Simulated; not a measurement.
# Pt4Si4, PBE: a self-consistent calculation at fixed positions

Program: an electronic-structure code (development build), plane waves with its own PAW datasets. The cell is strained, with displaced atoms. It was generated, and needn't be a real material.

## Input

Lengths are in Å, energies in eV and positions fractional. Keys for the starting density, mixing and convergence are left out.

```yaml
crystal:
  lattice:
    - [5.939727, -0.020451, -0.009326]
    - [-0.019289, 5.662783, -0.048467]
    - [-0.005664, -0.031211, 3.596807]
  atoms:
    - { symbol: Pt, position: [0.191344, 0.016095, 0.253644] }
    - { symbol: Pt, position: [0.817854, 0.99405, 0.773398] }
    - { symbol: Pt, position: [0.690405, 0.493284, 0.754982] }
    - { symbol: Pt, position: [0.290824, 0.50673, 0.250444] }
    - { symbol: Si, position: [0.588026, 0.193815, 0.23053] }
    - { symbol: Si, position: [0.40027, 0.797599, 0.773213] }
    - { symbol: Si, position: [0.086374, 0.290195, 0.757986] }
    - { symbol: Si, position: [0.903931, 0.686768, 0.230646] }
kpoints:
  mp_grid: { grid: [3, 3, 5], shift: [0.0, 0.5, 0.0] }
magnetization:
  spin_polarized: false
scf:
  occupations: { method: fermi_dirac }
  lower_state_search: "off"
hamiltonian:
  pseudopotentials: { kind: paw }
  xc: pbe
basis:
  ecutwfc: 420
```

## Result

- Free energy: -52640.0648 eV per cell, -6580.0081 eV per atom (its zero depends on the PAW datasets)
- Energy extrapolated to zero smearing: -52640.0241 eV per cell
- Valence electrons: 88
- k-points at the start of the run: 23
- Spin: not polarised

Electrons near each atom are the smooth valence density's integral over a sphere (radii in Å: Pt 1.40, Si 1.40). The spheres may overlap, only waves up to 11 Å⁻¹ are summed, and the values aren't ionic charges.

| Atom | Electrons |
|---|---|
| Pt 1 | 17.33 |
| Pt 2 | 17.32 |
| Pt 3 | 17.29 |
| Pt 4 | 17.29 |
| Si 5 | 3.62 |
| Si 6 | 3.62 |
| Si 7 | 3.89 |
| Si 8 | 3.71 |

Long-wave Fourier components of the smooth valence density, as the integral over the cell of the density times exp(-iG·r), in electrons:

| h k l | d, Å | Re | Im |
|---|---|---|---|
| 1 0 0 | 5.940 | 2.48 | -0.95 |
| 0 1 0 | 5.662 | -0.06 | -1.07 |
| 1 -1 0 | 4.112 | 17.3 | 0.41 |
| 1 1 0 | 4.084 | 16.1 | -0.23 |
| 0 0 1 | 3.596 | 2.65 | -0.13 |
| 1 0 -1 | 3.081 | 39.4 | 2.72 |
| 1 0 1 | 3.072 | -38.5 | 1.52 |
| 0 1 -1 | 3.060 | 1.65 | 0.14 |
| 0 1 1 | 3.012 | 0.51 | 0.19 |
| 2 0 0 | 2.970 | -30.7 | -1.06 |
| 0 2 0 | 2.831 | 38.0 | -1.65 |
| 1 -1 1 | 2.721 | -0.35 | 2.23 |
| 1 1 -1 | 2.719 | -1.63 | -1.11 |
| 1 -1 -1 | 2.693 | 1.32 | 0.05 |

This state isn't known to be the ground state.
